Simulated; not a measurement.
# Mn2As2Li2Re2Ga2Si2, r2SCAN: a self-consistent calculation at fixed positions

Program: an electronic-structure code (development build), plane waves with its own PAW datasets. The cell is a stack of two films. It was generated, and needn't be a real material.

## Input

Lengths are in Å, energies in eV and positions fractional. Keys for the starting density, mixing and convergence are left out.

```yaml
crystal:
  lattice:
    - [7.664881, -0.079262, -0.101811]
    - [-0.044724, 4.556985, -0.032204]
    - [-0.07895, -0.044258, 6.180421]
  atoms:
    - { symbol: Mn, position: [0.098053, 0.462768, 0.068558] }
    - { symbol: Mn, position: [0.271345, 0.927205, 0.277568] }
    - { symbol: As, position: [0.611135, 0.957624, 0.469817] }
    - { symbol: As, position: [0.113986, 0.422058, 0.472784] }
    - { symbol: Li, position: [0.799816, 0.494959, 0.350698] }
    - { symbol: Li, position: [0.640198, 0.936908, 0.040687] }
    - { symbol: Re, position: [0.955214, 0.158419, 0.731702] }
    - { symbol: Re, position: [0.493426, 0.716847, 0.783078] }
    - { symbol: Ga, position: [0.114308, 0.724259, 0.793527] }
    - { symbol: Ga, position: [0.3077, 0.185366, 0.74371] }
    - { symbol: Si, position: [0.657798, 0.177207, 0.732717] }
    - { symbol: Si, position: [0.822288, 0.63572, 0.77433] }
kpoints:
  mp_grid: { grid: [3, 4, 3], shift: [0.5, 0.0, 0.5] }
magnetization:
  spin_polarized: false
scf:
  occupations: { method: fermi_dirac, width: 0.0506 }
  lower_state_search: "off"
hamiltonian:
  pseudopotentials: { kind: paw }
  xc: r2scan
basis:
  ecutwfc: 500
```

## Result

- Free energy: -48554.6825 eV per cell, -4046.2235 eV per atom (its zero depends on the PAW datasets)
- Energy extrapolated to zero smearing: -48554.6252 eV per cell
- Valence electrons: 130
- k-points at the start of the run: 19
- Spin: not polarised

Electrons near each atom are the smooth valence density's integral over a sphere (radii in Å: Mn 1.40, As 1.40, Li 1.40, Re 1.40, Ga 1.40, Si 1.40). The spheres may overlap, only waves up to 11 Å⁻¹ are summed, and the values aren't ionic charges.

| Atom | Electrons |
|---|---|
| Mn 1 | 14.56 |
| Mn 2 | 13.87 |
| As 3 | 14.66 |
| As 4 | 14.43 |
| Li 5 | 2.66 |
| Li 6 | 3.47 |
| Re 7 | 14.10 |
| Re 8 | 13.79 |
| Ga 9 | 12.96 |
| Ga 10 | 12.23 |
| Si 11 | 4.66 |
| Si 12 | 3.80 |

Long-wave Fourier components of the smooth valence density, as its integral over the cell times exp(-iG·r), in electrons:

| h k l | d, Å | Re | Im |
|---|---|---|---|
| 1 0 0 | 7.662 | 12.5 | -28.0 |
| 0 0 1 | 6.178 | -11.3 | 27.8 |
| 1 0 -1 | 4.872 | 10.1 | -6.75 |
| 1 0 1 | 4.749 | 4.14 | -5.05 |
| 0 1 0 | 4.556 | 5.86 | 2.96 |
| 1 -1 0 | 3.951 | -23.7 | 24.5 |
| 1 1 0 | 3.881 | -26.9 | -7.73 |
| 2 0 0 | 3.831 | 5.09 | -29.0 |
| 0 1 -1 | 3.693 | -14.2 | 5.48 |
| 0 1 1 | 3.641 | -9.21 | 6.99 |
| 1 -1 -1 | 3.330 | 8.71 | -21.6 |
| 1 -1 1 | 3.328 | -4.76 | 7.22 |
| 1 1 -1 | 3.325 | 11.7 | -7.48 |
| 2 0 -1 | 3.295 | 11.3 | -13.4 |

This state isn't known to be the ground state.
